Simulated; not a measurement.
# Na6O5Pb, r2SCAN: a self-consistent calculation at fixed positions

Program: an electronic-structure code (development build), plane waves with its own PAW datasets. The cell matches entry 1528145 of the Crystallography Open Database, at 0.996 times its volume per atom.

## Input

Lengths are in Å, energies in eV and positions fractional. Keys for the starting density, mixing and convergence are left out.

```yaml
crystal:
  lattice:
    - [0.0, 0.0, 5.53717]
    - [3.848058, -3.848058, 2.768585]
    - [3.848058, 3.848058, -2.768585]
  atoms:
    - { symbol: Na, position: [0.283, 0.0, 0.586] }
    - { symbol: Na, position: [0.283, 0.414, 0.0] }
    - { symbol: Na, position: [0.697, 0.0, 0.414] }
    - { symbol: Na, position: [0.697, 0.586, 0.0] }
    - { symbol: O, position: [0.0, 0.272, 0.272] }
    - { symbol: O, position: [0.272, 0.728, 0.272] }
    - { symbol: O, position: [0.0, 0.728, 0.728] }
    - { symbol: O, position: [0.728, 0.272, 0.728] }
    - { symbol: O, position: [0.45, 0.0, 0.0] }
    - { symbol: Na, position: [0.75, 0.5, 0.5] }
    - { symbol: Na, position: [0.25, 0.5, 0.5] }
    - { symbol: Pb, position: [0.06, 0.0, 0.0] }
kpoints:
  mp_grid: { grid: [4, 4, 4], shift: [0.0, 0.0, 0.0] }
magnetization:
  spin_polarized: false
scf:
  occupations: { method: cold, width: 0.0212 }
  lower_state_search: "off"
hamiltonian:
  pseudopotentials: { kind: paw }
  xc: r2scan
basis:
  ecutwfc: 500
```

## Result

- Free energy: -23698.8546 eV per cell, -1974.9046 eV per atom (its zero depends on the PAW datasets)
- Energy extrapolated to zero smearing: -23698.8546 eV per cell
- Valence electrons: 98
- k-points at the start of the run: 13
- Spin: not polarised

Electrons near each atom are the smooth valence density's integral over a sphere (radii in Å: Na 1.40, O 0.95, Pb 1.40). The spheres may overlap, only waves up to 11 Å⁻¹ are summed, and the values aren't ionic charges.

| Atom | Electrons |
|---|---|
| Na 1 | 8.48 |
| Na 2 | 8.48 |
| Na 3 | 8.48 |
| Na 4 | 8.48 |
| O 5 | 5.68 |
| O 6 | 5.68 |
| O 7 | 5.68 |
| O 8 | 5.68 |
| O 9 | 5.66 |
| Na 10 | 8.63 |
| Na 11 | 8.63 |
| Pb 12 | 12.26 |

Long-wave Fourier components of the smooth valence density, as the integral over the cell of the density times exp(-iG·r), in electrons:

| h k l | d, Å | Re | Im |
|---|---|---|---|
| 1 0 -1 | 4.495 | 5.53 | -5.92 |
| 1 1 -1 | 4.495 | 5.53 | -5.92 |
| 1 0 0 | 4.495 | 5.53 | -5.92 |
| 1 1 0 | 4.495 | 5.53 | -5.92 |
| 0 1 -1 | 3.848 | 4.42 | 0.00 |
| 0 1 1 | 3.848 | 4.42 | 0.00 |
| 1 0 1 | 2.923 | -1.62 | -3.69 |
| 1 0 -2 | 2.923 | -1.62 | -3.69 |
| 1 1 1 | 2.923 | -1.62 | -3.69 |
| 1 1 -2 | 2.923 | -1.62 | -3.69 |
| 1 2 0 | 2.923 | -1.62 | -3.69 |
| 1 2 -1 | 2.923 | -1.62 | -3.69 |
| 1 -1 0 | 2.923 | -1.62 | -3.69 |
| 1 -1 -1 | 2.923 | -1.62 | -3.69 |

This state isn't known to be the ground state.
